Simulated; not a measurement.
# RbHg2Ti, r2SCAN: a self-consistent calculation at fixed positions

Program: an electronic-structure code (development build), plane waves with its own PAW datasets. The cell is a known structure type with other elements put in, at an estimated volume. It was generated, and needn't be a real material.

## Input

Lengths are in Å, energies in eV and positions fractional. Keys for the starting density, mixing and convergence are left out.

```yaml
crystal:
  lattice:
    - [4.487128, 0.0, 0.0]
    - [0.0, 4.487128, 0.0]
    - [0.0, 0.0, 4.389816]
  atoms:
    - { symbol: Rb, position: [0.0, 0.0, 0.0] }
    - { symbol: Hg, position: [0.0, 0.5, 0.5] }
    - { symbol: Hg, position: [0.5, 0.0, 0.5] }
    - { symbol: Ti, position: [0.5, 0.5, 0.0] }
kpoints:
  mp_grid: { grid: [4, 4, 4], shift: [0.0, 0.0, 0.0] }
magnetization:
  spin_polarized: false
scf:
  occupations: { method: fermi_dirac }
  lower_state_search: "off"
hamiltonian:
  pseudopotentials: { kind: paw }
  xc: r2scan
basis:
  ecutwfc: 500
```

## Result

- Free energy: -33435.4750 eV per cell, -8358.8687 eV per atom (its zero depends on the PAW datasets)
- Energy extrapolated to zero smearing: -33435.4200 eV per cell
- Valence electrons: 61
- k-points at the start of the run: 18
- Spin: not polarised

Electrons near each atom are the smooth valence density's integral over a sphere (radii in Å: Rb 1.40, Hg 1.40, Ti 1.40). The spheres may overlap, only waves up to 11 Å⁻¹ are summed, and the values aren't ionic charges.

| Atom | Electrons |
|---|---|
| Rb 1 | 7.67 |
| Hg 2 | 18.69 |
| Hg 3 | 18.69 |
| Ti 4 | 10.54 |

Long-wave Fourier components of the smooth valence density, as its integral over the cell times exp(-iG·r), in electrons:

| h k l | d, Å | Re | Im |
|---|---|---|---|
| 0 1 0 | 4.487 | -3.24 | 0.00 |
| 1 0 0 | 4.487 | -3.24 | 0.00 |
| 0 0 1 | 4.390 | -16.5 | 0.00 |
| 1 1 0 | 3.173 | -14.3 | 0.00 |
| 1 -1 0 | 3.173 | -14.3 | 0.00 |
| 0 1 1 | 3.138 | -3.03 | 0.00 |
| 0 1 -1 | 3.138 | -3.03 | 0.00 |
| 1 0 1 | 3.138 | -3.03 | 0.00 |
| 1 0 -1 | 3.138 | -3.03 | 0.00 |
| 1 1 1 | 2.571 | 31.2 | 0.00 |
| 1 1 -1 | 2.571 | 31.2 | 0.00 |
| 1 -1 1 | 2.571 | 31.2 | 0.00 |
| 1 -1 -1 | 2.571 | 31.2 | 0.00 |
| 0 2 0 | 2.244 | 26.5 | 0.00 |

This state isn't known to be the ground state.
